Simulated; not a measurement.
# Pd2Cl4, HSE06: a self-consistent calculation at fixed positions

Program: an electronic-structure code (development build), plane waves with its own PAW datasets. The cell is strained, with displaced atoms. It was generated, and needn't be a real material.

## Input

Lengths are in Å, energies in eV and positions fractional. Keys for the starting density, mixing and convergence are left out.

```yaml
crystal:
  lattice:
    - [3.734724, -0.009075, 0.00288]
    - [-0.007955, 3.408979, -0.076298]
    - [0.008316, -0.251282, 10.672327]
  atoms:
    - { symbol: Pd, position: [0.004221, 0.497425, 0.005723], spin: 1.0 }
    - { symbol: Pd, position: [0.488472, 0.998611, 0.499689], spin: 1.0 }
    - { symbol: Cl, position: [0.155774, 0.979451, 0.127777] }
    - { symbol: Cl, position: [0.333937, 0.497245, 0.626244] }
    - { symbol: Cl, position: [0.681757, 0.512052, 0.365422] }
    - { symbol: Cl, position: [0.848201, 0.979594, 0.871865] }
kpoints:
  mp_grid: { grid: [3, 3, 1], shift: [0, 0, 0] }
magnetization:
  spin_polarized: true
scf:
  occupations: { method: fermi_dirac, width: 0.011 }
hamiltonian:
  pseudopotentials: { kind: paw }
  xc: hse06
basis:
  ecutwfc: 420
```

## Result

The hybrid ran on the mesh above. Its free energy and density were then corrected to a 5×5×2 mesh, by adding the change that a PBE run showed between the two meshes.

- Free energy: -18274.2961 eV per cell, -3045.7160 eV per atom (its zero depends on the PAW datasets)
- Valence electrons: 64
- k-points at the start of the run: 5
- Spin: collinear, with every site's spin moment under 0.01 μB

Electrons near each atom are the smooth valence density's integral over a sphere (radii in Å: Pd 1.40, Cl 1.28). The spheres may overlap, only waves up to 11 Å⁻¹ are summed, and the values aren't ionic charges.

| Atom | Electrons |
|---|---|
| Pd 1 | 17.59 |
| Pd 2 | 17.46 |
| Cl 3 | 6.42 |
| Cl 4 | 6.36 |
| Cl 5 | 6.27 |
| Cl 6 | 6.31 |

Long-wave Fourier components of the smooth valence density, as its integral over the cell times exp(-iG·r), in electrons:

| h k l | d, Å | Re | Im |
|---|---|---|---|
| 0 0 1 | 10.664 | 0.14 | -0.88 |
| 0 0 2 | 5.332 | 29.6 | -1.06 |
| 1 0 0 | 3.735 | 0.98 | -1.16 |
| 0 0 3 | 3.555 | 0.16 | -0.97 |
| 1 0 1 | 3.526 | 32.0 | -0.02 |
| 1 0 -1 | 3.523 | 31.1 | 1.11 |
| 0 1 0 | 3.406 | -0.05 | 1.22 |
| 0 1 -1 | 3.289 | -14.3 | -0.30 |
| 0 1 1 | 3.202 | -13.6 | 0.78 |
| 1 0 2 | 3.061 | -11.9 | -2.01 |
| 1 0 -2 | 3.057 | 12.0 | -1.02 |
| 0 1 -2 | 2.932 | 0.56 | -1.05 |
| 0 1 2 | 2.812 | -0.09 | 0.72 |
| 0 0 4 | 2.666 | 9.51 | -2.08 |

This state isn't known to be the ground state.
